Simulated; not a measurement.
# Ba2CoO6W, a composed functional: a self-consistent calculation at fixed positions

Program: an electronic-structure code (development build), plane waves with its own PAW datasets. The cell is strained, with displaced atoms. It was generated, and needn't be a real material.

## Input

Lengths are in Å, energies in eV and positions fractional. Keys for the starting density, mixing and convergence are left out.

```yaml
crystal:
  lattice:
    - [-0.032618, 4.04838, 4.029598]
    - [4.081682, -0.021137, 4.018118]
    - [4.051883, 4.0071, 0.008662]
  atoms:
    - { symbol: Ba, position: [0.250139, 0.261407, 0.243728] }
    - { symbol: Ba, position: [0.739387, 0.751004, 0.762478] }
    - { symbol: Co, position: [0.993219, 0.004402, 0.003737] }
    - { symbol: O, position: [0.731875, 0.257754, 0.270456] }
    - { symbol: O, position: [0.261021, 0.740923, 0.262159] }
    - { symbol: O, position: [0.259407, 0.739205, 0.745473] }
    - { symbol: O, position: [0.740553, 0.259929, 0.750082] }
    - { symbol: O, position: [0.269009, 0.245259, 0.74644] }
    - { symbol: O, position: [0.731095, 0.736429, 0.266606] }
    - { symbol: W, position: [0.487564, 0.500627, 0.509216] }
kpoints:
  mp_grid: { grid: [4, 4, 4], shift: [0.5, 0.5, 0.0] }
magnetization:
  spin_polarized: false
scf:
  occupations: { method: fermi_dirac, width: 0.0251 }
  lower_state_search: "off"
hamiltonian:
  pseudopotentials: { kind: paw }
  xc: { exchange: r2scan, correlation: pbe }
basis:
  ecutwfc: 500
```

## Result

- Free energy: -30875.0067 eV per cell, -3087.5007 eV per atom (its zero depends on the PAW datasets)
- Energy extrapolated to zero smearing: -30875.0019 eV per cell
- Valence electrons: 87
- k-points at the start of the run: 32
- Spin: not polarised

Electrons near each atom are the smooth valence density's integral over a sphere (radii in Å: Ba 1.40, Co 1.39, O 0.95, W 1.40). The spheres may overlap, only waves up to 11 Å⁻¹ are summed, and the values aren't ionic charges.

| Atom | Electrons |
|---|---|
| Ba 1 | 7.39 |
| Ba 2 | 7.39 |
| Co 3 | 16.49 |
| O 4 | 5.76 |
| O 5 | 5.78 |
| O 6 | 5.77 |
| O 7 | 5.76 |
| O 8 | 5.79 |
| O 9 | 5.77 |
| W 10 | 13.32 |

Long-wave Fourier components of the smooth valence density, as its integral over the cell times exp(-iG·r), in electrons:

| h k l | d, Å | Re | Im |
|---|---|---|---|
| 1 0 0 | 4.705 | 1.18 | -0.14 |
| 0 1 0 | 4.687 | 2.54 | -0.39 |
| 1 1 1 | 4.656 | 2.72 | -0.25 |
| 0 0 1 | 4.642 | 3.33 | 0.30 |
| 0 1 1 | 4.083 | 23.2 | -0.51 |
| 1 0 1 | 4.038 | 23.2 | 0.10 |
| 1 1 0 | 4.019 | 23.2 | 0.67 |
| 1 -1 0 | 2.893 | 16.6 | 1.24 |
| 1 0 -1 | 2.865 | 16.5 | 1.32 |
| 1 2 1 | 2.863 | 16.4 | -1.81 |
| 2 1 1 | 2.856 | 16.5 | 1.54 |
| 1 1 2 | 2.849 | 16.4 | 0.13 |
| 0 1 -1 | 2.842 | 16.3 | -0.47 |
| 1 -1 -1 | 2.468 | 5.78 | 0.40 |

This state isn't known to be the ground state.
